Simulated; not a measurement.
# Sr2B6Mg, PBE: a self-consistent calculation at fixed positions

Program: an electronic-structure code (development build), plane waves with its own PAW datasets. The system is an isolated atom, molecule or cluster in a periodic box.

## Input

Lengths are in Å, energies in eV and positions fractional. Keys for the starting density, mixing and convergence are left out.

```yaml
crystal:
  lattice:
    - [12.755061, 0.0, 0.0]
    - [0.0, 10.709738, 0.0]
    - [0.0, 0.0, 15.665614]
  atoms:
    - { symbol: Sr, position: [0.449329353, 0.532986282, 0.540248457] }
    - { symbol: Sr, position: [0.422527996, 0.398115477, 0.727829853] }
    - { symbol: B, position: [0.49911564, 0.487083686, 0.393283555] }
    - { symbol: B, position: [0.409901955, 0.552755381, 0.351530439] }
    - { symbol: B, position: [0.334276151, 0.601884523, 0.421650088] }
    - { symbol: B, position: [0.401237314, 0.569301935, 0.272170147] }
    - { symbol: Mg, position: [0.652505523, 0.56300894, 0.392474597] }
    - { symbol: B, position: [0.58491585, 0.524885989, 0.655040175] }
    - { symbol: B, position: [0.665723849, 0.479577584, 0.603274263] }
kpoints:
  mp_grid: { grid: [1, 1, 1], shift: [0.0, 0.0, 0.0] }
magnetization:
  spin_polarized: false
scf:
  occupations: { method: gaussian, width: 0.0572 }
  lower_state_search: "off"
hamiltonian:
  pseudopotentials: { kind: paw }
  xc: pbe
basis:
  ecutwfc: 420
```

## Result

- Free energy: -9925.1352 eV per cell, -1102.7928 eV per atom (its zero depends on the PAW datasets)
- Energy extrapolated to zero smearing: -9925.1223 eV per cell
- Valence electrons: 48
- k-points at the start of the run: 1
- Spin: not polarised

Electrons near each atom are the smooth valence density's integral over a sphere (radii in Å: Sr 1.40, B 1.15, Mg 1.40). The spheres may overlap, only waves up to 11 Å⁻¹ are summed, and the values aren't ionic charges.

| Atom | Electrons |
|---|---|
| Sr 1 | 8.23 |
| Sr 2 | 7.98 |
| B 3 | 2.90 |
| B 4 | 4.16 |
| B 5 | 2.56 |
| B 6 | 2.90 |
| Mg 7 | 8.82 |
| B 8 | 2.98 |
| B 9 | 2.72 |

Long-wave Fourier components of the smooth valence density, as its integral over the cell times exp(-iG·r), in electrons:

| h k l | d, Å | Re | Im |
|---|---|---|---|
| 0 0 1 | 15.666 | -29.4 | 1.35 |
| 1 0 0 | 12.755 | -35.8 | -0.89 |
| 0 1 0 | 10.710 | -41.3 | 4.03 |
| 1 0 1 | 9.891 | 23.8 | -5.04 |
| 1 0 -1 | 9.891 | 19.0 | 0.41 |
| 0 1 1 | 8.841 | 35.2 | -6.08 |
| 0 1 -1 | 8.841 | 16.8 | -5.31 |
| 1 1 0 | 8.202 | 29.0 | -2.10 |
| 1 -1 0 | 8.202 | 32.8 | 1.52 |
| 0 0 2 | 7.833 | -0.10 | 5.11 |
| 1 1 1 | 7.266 | -27.3 | 5.66 |
| 1 1 -1 | 7.266 | -10.5 | 6.44 |
| 1 -1 1 | 7.266 | -14.6 | 2.61 |
| 1 -1 -1 | 7.266 | -24.2 | -4.84 |

This state isn't known to be the ground state.
